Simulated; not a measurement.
# Te8Mn4Co4, revPBE: a self-consistent calculation at fixed positions

Program: an electronic-structure code (development build), plane waves with its own PAW datasets. The cell is a known structure type with other elements put in, at an estimated volume. It was generated, and needn't be a real material.

## Input

Lengths are in Å, energies in eV and positions fractional. Keys for the starting density, mixing and convergence are left out.

```yaml
crystal:
  lattice:
    - [8.126032, 0.0, 0.0]
    - [0.0, 6.270463, 0.0]
    - [-3.608364, 0.0, 6.935435]
  atoms:
    - { symbol: Te, position: [0.1786, 0.7517, 0.0914] }
    - { symbol: Te, position: [0.8214, 0.2517, 0.4086] }
    - { symbol: Te, position: [0.8214, 0.2483, 0.9086] }
    - { symbol: Te, position: [0.1786, 0.7483, 0.5914] }
    - { symbol: Te, position: [0.7274, 0.7434, 0.6332] }
    - { symbol: Te, position: [0.2726, 0.2434, 0.8668] }
    - { symbol: Te, position: [0.2726, 0.2566, 0.3668] }
    - { symbol: Te, position: [0.7274, 0.7566, 0.1332] }
    - { symbol: Mn, position: [0.4908, 0.4857, 0.2011] }
    - { symbol: Mn, position: [0.5092, 0.9857, 0.2989] }
    - { symbol: Mn, position: [0.5092, 0.5143, 0.7989] }
    - { symbol: Mn, position: [0.4908, 0.0143, 0.7011] }
    - { symbol: Co, position: [0.3853, 0.6496, 0.4378] }
    - { symbol: Co, position: [0.6147, 0.1496, 0.0622] }
    - { symbol: Co, position: [0.6147, 0.3504, 0.5622] }
    - { symbol: Co, position: [0.3853, 0.8504, 0.9378] }
kpoints:
  mp_grid: { grid: [3, 3, 3], shift: [0.5, 0.5, 0.5] }
magnetization:
  spin_polarized: false
scf:
  occupations: { method: fermi_dirac }
  lower_state_search: "off"
hamiltonian:
  pseudopotentials: { kind: paw }
  xc: revpbe
basis:
  ecutwfc: 420
```

## Result

- Free energy: -92015.9583 eV per cell, -5750.9974 eV per atom (its zero depends on the PAW datasets)
- Energy extrapolated to zero smearing: -92015.5708 eV per cell
- Valence electrons: 256
- k-points at the start of the run: 10
- Spin: not polarised

Electrons near each atom are the smooth valence density's integral over a sphere (radii in Å: Te 1.40, Mn 1.40, Co 1.39). The spheres may overlap, only waves up to 11 Å⁻¹ are summed, and the values aren't ionic charges.

| Atom | Electrons |
|---|---|
| Te 1 | 14.12 |
| Te 2 | 14.12 |
| Te 3 | 14.12 |
| Te 4 | 14.12 |
| Te 5 | 14.08 |
| Te 6 | 14.08 |
| Te 7 | 14.08 |
| Te 8 | 14.08 |
| Mn 9 | 14.30 |
| Mn 10 | 14.30 |
| Mn 11 | 14.30 |
| Mn 12 | 14.30 |
| Co 13 | 16.90 |
| Co 14 | 16.90 |
| Co 15 | 16.90 |
| Co 16 | 16.90 |

Long-wave Fourier components of the smooth valence density, as its integral over the cell times exp(-iG·r), in electrons:

| h k l | d, Å | Re | Im |
|---|---|---|---|
| 1 0 0 | 7.209 | -87.1 | 0.00 |
| 1 1 0 | 4.731 | 27.2 | 0.00 |
| 1 -1 0 | 4.731 | -27.2 | 0.00 |
| 0 1 1 | 4.651 | 18.9 | 0.00 |
| 0 1 -1 | 4.651 | 18.9 | 0.00 |
| 1 1 -1 | 4.612 | -21.9 | 0.00 |
| 1 -1 -1 | 4.612 | -21.9 | 0.00 |
| 1 0 -2 | 3.908 | -14.5 | 0.00 |
| 2 0 0 | 3.604 | -15.7 | 0.00 |
| 0 0 2 | 3.468 | 14.5 | 0.00 |
| 1 1 1 | 3.452 | 2.92 | 0.00 |
| 1 -1 1 | 3.452 | 2.92 | 0.00 |
| 2 1 -1 | 3.405 | 6.45 | 0.00 |
| 2 -1 -1 | 3.405 | 6.45 | 0.00 |

This state isn't known to be the ground state.
